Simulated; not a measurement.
# Er2Mn2, PBE: a self-consistent calculation at fixed positions

Program: an electronic-structure code (development build), plane waves with its own PAW datasets. The cell is a known structure type with other elements put in, at an estimated volume. It was generated, and needn't be a real material.

## Input

Lengths are in Å, energies in eV and positions fractional. Keys for the starting density, mixing and convergence are left out.

```yaml
crystal:
  lattice:
    - [1.99735964, 3.45952421, 0.0]
    - [-1.99735964, 3.45952421, 0.0]
    - [0.0, 0.0, 5.61001861]
  atoms:
    - { symbol: Er, position: [0.3333, 0.3334, 0.25], spin: 3, spin_axis: [0.22361, 0.3873, 0.89443] }
    - { symbol: Er, position: [0.6666, 0.6667, 0.75], spin: 3, spin_axis: [0.22361, 0.3873, -0.89443] }
    - { symbol: Mn, position: [0.0, 0.0, 0.0], spin: 4.5, spin_axis: [0.22361, 0.3873, 0.89443] }
    - { symbol: Mn, position: [0.0, 0.0, 0.5], spin: 4.5, spin_axis: [0.22361, 0.3873, -0.89443] }
kpoints:
  mp_grid: { grid: [5, 5, 3], shift: [0.0, 0.0, 0.0] }
magnetization:
  noncollinear: true
  spin_orbit: false
scf:
  occupations: { method: cold, width: 0.01 }
hamiltonian:
  pseudopotentials: { kind: paw }
  xc: pbe
basis:
  ecutwfc: 420
```

## Result

- Free energy: -31969.3895 eV per cell, -7992.3474 eV per atom (its zero depends on the PAW datasets)
- Energy extrapolated to zero smearing: -31969.3896 eV per cell
- Valence electrons: 74
- k-points at the start of the run: 24
- Spin: spinor wavefunctions
- Total spin moment of the cell: about (5.1, 8.8, 0.0) μB

Electrons near each atom are the smooth valence density's integral over a sphere (radii in Å: Er 1.40, Mn 1.40). The spheres may overlap, only waves up to 11 Å⁻¹ are summed, and the values aren't ionic charges. The spin moments are the program's own, under a smooth weight round each atom that overlaps its neighbours', so an atom can show some of a neighbour's spin and they needn't add up to the total.

| Atom | Electrons | Spin moment (x, y, z), μB |
|---|---|---|
| Er 1 | 20.22 | 1.26, 2.19, 0.00 |
| Er 2 | 20.22 | 1.26, 2.19, 0.00 |
| Mn 3 | 14.61 | 1.22, 2.12, 0.00 |
| Mn 4 | 14.61 | 1.22, 2.12, 0.00 |

Long-wave Fourier components of the smooth valence density, as its integral over the cell times exp(-iG·r), in electrons:

| h k l | d, Å | Re | Im |
|---|---|---|---|
| 0 1 0 | 3.459 | 6.83 | 0.00 |
| 1 0 0 | 3.459 | 6.83 | 0.00 |
| 1 1 0 | 3.459 | 6.83 | 0.00 |
| 0 1 1 | 2.945 | -24.7 | 0.01 |
| 0 1 -1 | 2.945 | 24.7 | -0.01 |
| 1 0 1 | 2.945 | -24.7 | -0.01 |
| 1 0 -1 | 2.945 | 24.7 | 0.01 |
| 1 1 1 | 2.945 | 24.7 | 0.00 |
| 1 1 -1 | 2.945 | -24.7 | 0.00 |
| 0 0 2 | 2.805 | -7.83 | 0.00 |
| 0 1 2 | 2.179 | 27.4 | 0.00 |
| 0 1 -2 | 2.179 | 27.4 | 0.00 |
| 1 0 2 | 2.179 | 27.4 | 0.00 |
| 1 0 -2 | 2.179 | 27.4 | 0.00 |

This state isn't known to be the ground state. An open f shell has many self-consistent states, and a run often ends in a higher one.
